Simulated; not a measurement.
# Rb4F4, PBE: a self-consistent calculation at fixed positions

Program: an electronic-structure code (development build), plane waves with its own PAW datasets. The cell is strained, with displaced atoms. It was generated, and needn't be a real material.

## Input

Lengths are in Å, energies in eV and positions fractional. Keys for the starting density, mixing and convergence are left out.

```yaml
crystal:
  lattice:
    - [-5.521911, 0.103572, -0.028363]
    - [0.028363, 0.088706, 5.683091]
    - [-2.850346, 5.861232, 2.91607]
  atoms:
    - { symbol: Rb, position: [0.012379, 0.99336, 0.995398] }
    - { symbol: Rb, position: [0.481314, 0.493723, 0.015997] }
    - { symbol: Rb, position: [0.270215, 0.759951, 0.501892] }
    - { symbol: Rb, position: [0.73905, 0.245666, 0.504382] }
    - { symbol: F, position: [0.229929, 0.245741, 0.507282] }
    - { symbol: F, position: [0.758355, 0.754918, 0.497487] }
    - { symbol: F, position: [0.00028, 0.515193, 0.982931] }
    - { symbol: F, position: [0.512152, 0.003623, 0.994451] }
kpoints:
  mp_grid: { grid: [4, 4, 3], shift: [0.5, 0.0, 0.5] }
magnetization:
  spin_polarized: false
scf:
  occupations: { method: gaussian, width: 0.0793 }
  lower_state_search: "off"
hamiltonian:
  pseudopotentials: { kind: paw }
  xc: pbe
basis:
  ecutwfc: 420
```

## Result

- Free energy: -16312.8373 eV per cell, -2039.1047 eV per atom (its zero depends on the PAW datasets)
- Energy extrapolated to zero smearing: -16312.8373 eV per cell
- Valence electrons: 64
- k-points at the start of the run: 24
- Spin: not polarised

Electrons near each atom are the smooth valence density's integral over a sphere (radii in Å: Rb 1.40, F 0.96). The spheres may overlap, only waves up to 11 Å⁻¹ are summed, and the values aren't ionic charges.

| Atom | Electrons |
|---|---|
| Rb 1 | 7.49 |
| Rb 2 | 7.48 |
| Rb 3 | 7.49 |
| Rb 4 | 7.48 |
| F 5 | 6.68 |
| F 6 | 6.68 |
| F 7 | 6.68 |
| F 8 | 6.68 |

Long-wave Fourier components of the smooth valence density, as the integral over the cell of the density times exp(-iG·r), in electrons:

| h k l | d, Å | Re | Im |
|---|---|---|---|
| 0 0 1 | 5.760 | -0.07 | 0.95 |
| 0 1 1 | 5.159 | -0.46 | 0.87 |
| 1 0 1 | 5.051 | 0.35 | 0.48 |
| 0 1 0 | 5.033 | 1.00 | 0.50 |
| 1 0 0 | 4.907 | -0.02 | -0.68 |
| 1 -1 0 | 3.980 | -0.04 | 0.13 |
| 1 1 1 | 3.937 | 0.08 | 1.59 |
| 1 1 2 | 3.325 | -4.69 | -1.48 |
| 1 -1 1 | 3.282 | -4.66 | -2.15 |
| 1 -1 -1 | 3.267 | -4.85 | 0.19 |
| 0 1 2 | 3.229 | -0.04 | 0.78 |
| 1 0 2 | 3.208 | -0.56 | 1.59 |
| 1 1 0 | 3.180 | -5.04 | 0.86 |
| 0 1 -1 | 3.136 | -1.00 | 0.25 |

This state isn't known to be the ground state.
